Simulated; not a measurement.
# Si2Eu2Gd, r2SCAN: a self-consistent calculation at fixed positions

Program: an electronic-structure code (development build), plane waves with its own PAW datasets. The cell is a known structure type with other elements put in, at an estimated volume. It was generated, and needn't be a real material.

## Input

Lengths are in Å, energies in eV and positions fractional. Keys for the starting density, mixing and convergence are left out.

```yaml
crystal:
  lattice:
    - [0.0, 4.476299, 0.0]
    - [4.476299, 0.0, 0.0]
    - [2.23815, 2.23815, -5.774113]
  atoms:
    - { symbol: Si, position: [0.375, 0.375, 0.25] }
    - { symbol: Si, position: [0.625, 0.625, 0.75] }
    - { symbol: Eu, position: [0.75, 0.25, 0.5] }
    - { symbol: Eu, position: [0.25, 0.75, 0.5] }
    - { symbol: Gd, position: [0.0, 0.0, 0.0] }
kpoints:
  mp_grid: { grid: [4, 4, 3], shift: [0.5, 0.5, 0.5] }
magnetization:
  spin_polarized: false
scf:
  occupations: { method: fermi_dirac }
  lower_state_search: standard
hamiltonian:
  pseudopotentials: { kind: paw }
  xc: r2scan
basis:
  ecutwfc: 500
```

## Result

- Free energy: -28162.4066 eV per cell, -5632.4813 eV per atom (its zero depends on the PAW datasets)
- Energy extrapolated to zero smearing: -28162.2764 eV per cell
- Valence electrons: 60
- k-points at the start of the run: 24 (the crystal's symmetry wasn't imposed)
- Spin: not polarised

Electrons near each atom are the smooth valence density's integral over a sphere (radii in Å: Si 1.40, Eu 1.40, Gd 1.40). The spheres may overlap, only waves up to 11 Å⁻¹ are summed, and the values aren't ionic charges.

| Atom | Electrons |
|---|---|
| Si 1 | 3.55 |
| Si 2 | 3.55 |
| Eu 3 | 15.12 |
| Eu 4 | 15.12 |
| Gd 5 | 15.75 |

Long-wave Fourier components of the smooth valence density, as its integral over the cell times exp(-iG·r), in electrons:

| h k l | d, Å | Re | Im |
|---|---|---|---|
| 0 0 1 | 5.774 | -13.3 | 0.00 |
| 0 1 1 | 4.174 | 10.1 | 0.00 |
| 1 0 1 | 4.174 | 10.1 | 0.00 |
| 0 1 0 | 4.174 | 10.1 | 0.00 |
| 1 0 0 | 4.174 | 10.1 | 0.00 |
| 1 -1 0 | 3.165 | -6.49 | 0.00 |
| 1 1 1 | 3.165 | -6.49 | 0.00 |
| 0 1 2 | 2.919 | 11.9 | 0.00 |
| 1 0 2 | 2.919 | 11.9 | 0.00 |
| 0 1 -1 | 2.919 | 11.9 | 0.00 |
| 1 0 -1 | 2.919 | 11.9 | 0.00 |
| 0 0 2 | 2.887 | 26.6 | 0.00 |
| 1 1 2 | 2.776 | 27.5 | 0.00 |
| 1 -1 1 | 2.776 | 27.5 | 0.00 |

This state isn't known to be the ground state.
